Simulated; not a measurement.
# C2Ce, a composed functional: a self-consistent calculation at fixed positions

Program: an electronic-structure code (development build), plane waves with its own PAW datasets. The cell is a known structure type with other elements put in, at an estimated volume. It was generated, and needn't be a real material.

## Input

Lengths are in Å, energies in eV and positions fractional. Keys for the starting density, mixing and convergence are left out.

```yaml
crystal:
  lattice:
    - [0.0, 3.790667, 0.0]
    - [3.790667, 0.0, 0.0]
    - [1.895334, 1.895334, -3.198053]
  atoms:
    - { symbol: C, position: [0.396, 0.396, 0.208] }
    - { symbol: C, position: [0.604, 0.604, 0.792] }
    - { symbol: Ce, position: [0.0, 0.0, 0.0] }
kpoints:
  mp_grid: { grid: [6, 6, 6], shift: [0.0, 0.0, 0.0] }
magnetization:
  spin_polarized: false
scf:
  occupations: { method: gaussian, width: 0.0657 }
  lower_state_search: "off"
hamiltonian:
  pseudopotentials: { kind: paw }
  xc: { exchange: { rpbe: 0.34, b88: 0.66 }, correlation: lyp }
basis:
  ecutwfc: 420
```

## Result

- Free energy: -7094.2114 eV per cell, -2364.7371 eV per atom (its zero depends on the PAW datasets)
- Energy extrapolated to zero smearing: -7094.2079 eV per cell
- Valence electrons: 20
- k-points at the start of the run: 30
- Spin: not polarised

Electrons near each atom are the smooth valence density's integral over a sphere (radii in Å: C 1.06, Ce 1.40). The spheres may overlap, only waves up to 11 Å⁻¹ are summed, and the values aren't ionic charges.

| Atom | Electrons |
|---|---|
| C 1 | 4.18 |
| C 2 | 4.18 |
| Ce 3 | 9.33 |

Long-wave Fourier components of the smooth valence density, as its integral over the cell times exp(-iG·r), in electrons:

| h k l | d, Å | Re | Im |
|---|---|---|---|
| 0 1 0 | 3.261 | 1.12 | 0.00 |
| 0 1 1 | 3.261 | 1.12 | 0.00 |
| 1 0 0 | 3.261 | 1.12 | 0.00 |
| 1 0 1 | 3.261 | 1.12 | 0.00 |
| 0 0 1 | 3.198 | 6.11 | 0.00 |
| 1 -1 0 | 2.680 | 7.99 | 0.00 |
| 1 1 1 | 2.680 | 7.99 | 0.00 |
| 1 1 0 | 2.054 | 2.36 | 0.00 |
| 1 -1 1 | 2.054 | 2.36 | 0.00 |
| 1 -1 -1 | 2.054 | 2.36 | 0.00 |
| 1 1 2 | 2.054 | 2.36 | 0.00 |
| 0 2 1 | 1.895 | 3.33 | 0.00 |
| 2 0 1 | 1.895 | 3.33 | 0.00 |
| 0 1 2 | 1.858 | 1.74 | 0.00 |

This state isn't known to be the ground state.
